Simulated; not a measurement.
# IrSbHf, PBE: a self-consistent calculation at fixed positions

Program: an electronic-structure code (development build), plane waves with its own PAW datasets. The cell is a known structure type with other elements put in, at an estimated volume. It was generated, and needn't be a real material.

## Input

Lengths are in Å, energies in eV and positions fractional. Keys for the starting density, mixing and convergence are left out.

```yaml
crystal:
  lattice:
    - [0.0, 3.17478, 3.17478]
    - [3.17478, 0.0, 3.17478]
    - [3.17478, 3.17478, 0.0]
  atoms:
    - { symbol: Ir, position: [0.25, 0.25, 0.25] }
    - { symbol: Sb, position: [0.0, 0.0, 0.0] }
    - { symbol: Hf, position: [0.5, 0.5, 0.5] }
kpoints:
  mp_grid: { grid: [5, 5, 5], shift: [0.0, 0.0, 0.0] }
magnetization:
  spin_polarized: false
scf:
  occupations: { method: fermi_dirac }
  lower_state_search: "off"
hamiltonian:
  pseudopotentials: { kind: paw }
  xc: pbe
basis:
  ecutwfc: 420
```

## Result

- Free energy: -34143.8107 eV per cell, -11381.2702 eV per atom (its zero depends on the PAW datasets)
- Energy extrapolated to zero smearing: -34143.8103 eV per cell
- Valence electrons: 58
- k-points at the start of the run: 10
- Spin: not polarised

Electrons near each atom are the smooth valence density's integral over a sphere (radii in Å: Ir 1.40, Sb 1.40, Hf 1.40). The spheres may overlap, only waves up to 11 Å⁻¹ are summed, and the values aren't ionic charges.

| Atom | Electrons |
|---|---|
| Ir 1 | 16.24 |
| Sb 2 | 13.27 |
| Hf 3 | 24.02 |

Long-wave Fourier components of the smooth valence density, as its integral over the cell times exp(-iG·r), in electrons:

| h k l | d, Å | Re | Im |
|---|---|---|---|
| 0 0 1 | 3.666 | -9.21 | -11.9 |
| 0 1 0 | 3.666 | -9.21 | -11.9 |
| 1 0 0 | 3.666 | -9.21 | -11.9 |
| 1 1 1 | 3.666 | -9.21 | 11.9 |
| 0 1 1 | 3.175 | 16.7 | 0.00 |
| 1 0 1 | 3.175 | 16.7 | 0.00 |
| 1 1 0 | 3.175 | 16.7 | 0.00 |
| 0 1 -1 | 2.245 | 27.3 | 0.00 |
| 1 0 -1 | 2.245 | 27.3 | 0.00 |
| 1 1 2 | 2.245 | 27.3 | 0.00 |
| 1 2 1 | 2.245 | 27.3 | 0.00 |
| 1 -1 0 | 2.245 | 27.3 | 0.00 |
| 2 1 1 | 2.245 | 27.3 | 0.00 |
| 0 1 2 | 1.915 | -5.96 | 5.07 |

This state isn't known to be the ground state.
